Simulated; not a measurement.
# Mg2Sb2Ba, HSE06: a self-consistent calculation at fixed positions

Program: an electronic-structure code (development build), plane waves with its own PAW datasets. The cell matches entry 7221202 of the Crystallography Open Database, at 1.043 times its volume per atom.

## Input

Lengths are in Å, energies in eV and positions fractional. Keys for the starting density, mixing and convergence are left out.

```yaml
crystal:
  lattice:
    - [2.418564, 4.189074, 0.0]
    - [-2.418564, 4.189074, 0.0]
    - [0.0, 0.0, 8.213991]
  atoms:
    - { symbol: Mg, position: [0.3333, 0.3334, 0.6247] }
    - { symbol: Mg, position: [0.6667, 0.6666, 0.3753] }
    - { symbol: Sb, position: [0.3333, 0.3334, 0.268] }
    - { symbol: Sb, position: [0.6667, 0.6666, 0.732] }
    - { symbol: Ba, position: [0.0, 0.0, 0.0] }
kpoints:
  mp_grid: { grid: [3, 3, 1], shift: [0, 0, 0] }
magnetization:
  spin_polarized: false
scf:
  occupations: { method: fermi_dirac }
hamiltonian:
  pseudopotentials: { kind: paw }
  xc: hse06
basis:
  ecutwfc: 420
```

## Result

The hybrid ran on the mesh above. Its free energy and density were then corrected to a 4×4×3 mesh, by adding the change that a PBE run showed between the two meshes.

- Free energy: -22784.5531 eV per cell, -4556.9106 eV per atom (its zero depends on the PAW datasets)
- Valence electrons: 60
- k-points at the start of the run: 4
- Spin: not polarised

Electrons near each atom are the smooth valence density's integral over a sphere (radii in Å: Mg 1.40, Sb 1.40, Ba 1.40). The spheres may overlap, only waves up to 11 Å⁻¹ are summed, and the values aren't ionic charges.

| Atom | Electrons |
|---|---|
| Mg 1 | 8.81 |
| Mg 2 | 8.81 |
| Sb 3 | 13.23 |
| Sb 4 | 13.23 |
| Ba 5 | 7.33 |

Long-wave Fourier components of the smooth valence density, as its integral over the cell times exp(-iG·r), in electrons:

| h k l | d, Å | Re | Im |
|---|---|---|---|
| 0 0 1 | 8.214 | -8.01 | 0.00 |
| 0 1 0 | 4.189 | -13.9 | 0.00 |
| 1 0 0 | 4.189 | -13.9 | 0.00 |
| 1 1 0 | 4.189 | -13.9 | 0.00 |
| 0 0 2 | 4.107 | -16.4 | 0.00 |
| 0 1 1 | 3.732 | 2.66 | 0.00 |
| 0 1 -1 | 3.732 | 20.1 | 0.00 |
| 1 0 1 | 3.732 | 2.65 | 0.00 |
| 1 0 -1 | 3.732 | 20.1 | 0.00 |
| 1 1 1 | 3.732 | 20.1 | 0.00 |
| 1 1 -1 | 3.732 | 2.65 | 0.00 |
| 0 1 2 | 2.933 | 3.02 | 0.00 |
| 0 1 -2 | 2.933 | 20.5 | 0.00 |
| 1 0 2 | 2.933 | 3.01 | 0.00 |

This state isn't known to be the ground state.
